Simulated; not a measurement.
# InF6Rb2, PBE: a self-consistent calculation at fixed positions

Program: an electronic-structure code (development build), plane waves with its own PAW datasets. The cell is a known structure type with other elements put in, then strained and with its atoms displaced. It was generated, and needn't be a real material.

## Input

Lengths are in Å, energies in eV and positions fractional. Keys for the starting density, mixing and convergence are left out.

```yaml
crystal:
  lattice:
    - [6.24477, 0.041271, -0.033411]
    - [-3.086643, 5.306386, 0.028496]
    - [-0.026227, 0.010687, 4.978123]
  atoms:
    - { symbol: In, position: [0.002496, 0.994858, 0.019595] }
    - { symbol: F, position: [0.173488, 0.831619, 0.198033] }
    - { symbol: F, position: [0.166023, 0.32238, 0.204889] }
    - { symbol: F, position: [0.677404, 0.835882, 0.221815] }
    - { symbol: F, position: [0.83863, 0.169588, 0.790158] }
    - { symbol: F, position: [0.334573, 0.166598, 0.796804] }
    - { symbol: F, position: [0.848032, 0.683132, 0.798552] }
    - { symbol: Rb, position: [0.346318, 0.68261, 0.690264] }
    - { symbol: Rb, position: [0.666936, 0.326294, 0.305416] }
kpoints:
  mp_grid: { grid: [4, 4, 4], shift: [0.0, 0.0, 0.5] }
magnetization:
  spin_polarized: false
scf:
  occupations: { method: fermi_dirac }
  lower_state_search: "off"
hamiltonian:
  pseudopotentials: { kind: paw }
  xc: pbe
basis:
  ecutwfc: 420
```

## Result

- Free energy: -16986.9275 eV per cell, -1887.4364 eV per atom (its zero depends on the PAW datasets)
- Energy extrapolated to zero smearing: -16986.7702 eV per cell
- Valence electrons: 73
- k-points at the start of the run: 32
- Spin: not polarised

Electrons near each atom are the smooth valence density's integral over a sphere (radii in Å: In 1.40, F 0.96, Rb 1.40). The spheres may overlap, only waves up to 11 Å⁻¹ are summed, and the values aren't ionic charges.

| Atom | Electrons |
|---|---|
| In 1 | 11.94 |
| F 2 | 6.68 |
| F 3 | 6.67 |
| F 4 | 6.66 |
| F 5 | 6.62 |
| F 6 | 6.62 |
| F 7 | 6.66 |
| Rb 8 | 7.45 |
| Rb 9 | 7.45 |

Long-wave Fourier components of the smooth valence density, as its integral over the cell times exp(-iG·r), in electrons:

| h k l | d, Å | Re | Im |
|---|---|---|---|
| 1 0 0 | 5.419 | 10.6 | -0.19 |
| 1 -1 0 | 5.356 | 10.3 | -0.55 |
| 0 1 0 | 5.327 | 12.0 | 0.53 |
| 0 0 1 | 4.978 | 16.0 | -1.38 |
| 1 0 -1 | 3.679 | 13.9 | -0.24 |
| 1 -1 -1 | 3.667 | 10.4 | -0.33 |
| 1 0 1 | 3.653 | 11.5 | -1.89 |
| 0 1 1 | 3.645 | 12.7 | -0.72 |
| 0 1 -1 | 3.629 | 10.6 | 0.76 |
| 1 -1 1 | 3.626 | 13.4 | -2.94 |
| 2 -1 0 | 3.122 | 5.27 | -0.20 |
| 1 1 0 | 3.105 | 5.26 | 0.25 |
| 1 -2 0 | 3.069 | 5.10 | -0.29 |
| 2 0 0 | 2.709 | -11.4 | 1.21 |

This state isn't known to be the ground state.
